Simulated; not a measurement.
# V2F6K2, r2SCAN +U: a self-consistent calculation at fixed positions

Program: an electronic-structure code (development build), plane waves with its own PAW datasets. The cell is a known structure type with other elements put in, at an estimated volume. It was generated, and needn't be a real material.

## Input

Lengths are in Å, energies in eV and positions fractional. Keys for the starting density, mixing and convergence are left out.

```yaml
crystal:
  lattice:
    - [4.16575231, 0.0, 0.0]
    - [0.0, 4.16575231, 0.0]
    - [0.0, 0.0, 8.33150463]
  atoms:
    - { symbol: V, position: [0.0, 0.0, 0.0], spin: 3.0 }
    - { symbol: V, position: [0.0, 0.0, 0.5], spin: -3.0 }
    - { symbol: F, position: [0.5, 0.0, 0.0] }
    - { symbol: F, position: [0.5, 0.0, 0.5] }
    - { symbol: F, position: [0.0, 0.5, 0.0] }
    - { symbol: F, position: [0.0, 0.5, 0.5] }
    - { symbol: F, position: [0.0, 0.0, 0.25] }
    - { symbol: F, position: [0.0, 0.0, 0.75] }
    - { symbol: K, position: [0.5, 0.5, 0.25] }
    - { symbol: K, position: [0.5, 0.5, 0.75] }
kpoints:
  mp_grid: { grid: [4, 4, 2], shift: [0.5, 0.5, 0.0] }
magnetization:
  spin_polarized: true
scf:
  occupations: { method: fermi_dirac }
hamiltonian:
  pseudopotentials: { kind: paw }
  xc: r2scan
  hubbard:
    projectors: all-electron-ortho-atomic
    sites: [{ species: V, l: d, u_eff: 6.72 }]
basis:
  ecutwfc: 500
```

## Result

- Free energy: -13788.2003 eV per cell, -1378.8200 eV per atom (its zero depends on the PAW datasets)
- Energy extrapolated to zero smearing: -13788.2003 eV per cell
- Valence electrons: 86
- k-points at the start of the run: 6
- Spin: collinear
- Total spin moment of the cell: about 0.0 μB

Electrons near each atom are the smooth valence density's integral over a sphere (radii in Å: V 1.40, F 0.96, K 1.40). The spheres may overlap, only waves up to 11 Å⁻¹ are summed, and the values aren't ionic charges. The spin moments are the program's own, from other spheres that don't overlap.

| Atom | Electrons | Spin moment, μB |
|---|---|---|
| V 1 | 12.18 | 2.31 |
| V 2 | 12.18 | -2.31 |
| F 3 | 6.78 | 0.02 |
| F 4 | 6.78 | -0.02 |
| F 5 | 6.78 | 0.02 |
| F 6 | 6.78 | -0.02 |
| F 7 | 6.78 | 0.00 |
| F 8 | 6.78 | 0.00 |
| K 9 | 7.82 | 0.00 |
| K 10 | 7.82 | 0.00 |

Long-wave Fourier components of the smooth valence density, as its integral over the cell times exp(-iG·r), in electrons:

| h k l | d, Å | Re | Im |
|---|---|---|---|
| 0 0 2 | 4.166 | 19.7 | 0.00 |
| 0 1 0 | 4.166 | 19.7 | 0.00 |
| 1 0 0 | 4.166 | 19.7 | 0.00 |
| 0 1 2 | 2.946 | 15.4 | 0.00 |
| 0 1 -2 | 2.946 | 15.4 | 0.00 |
| 1 0 2 | 2.946 | 15.4 | 0.00 |
| 1 0 -2 | 2.946 | 15.4 | 0.00 |
| 1 1 0 | 2.946 | 15.4 | 0.00 |
| 1 -1 0 | 2.946 | 15.4 | 0.00 |
| 1 1 2 | 2.405 | -22.5 | 0.00 |
| 1 1 -2 | 2.405 | -22.5 | 0.00 |
| 1 -1 2 | 2.405 | -22.5 | 0.00 |
| 1 -1 -2 | 2.405 | -22.5 | 0.00 |
| 0 0 4 | 2.083 | 43.7 | 0.00 |

This state isn't known to be the ground state.
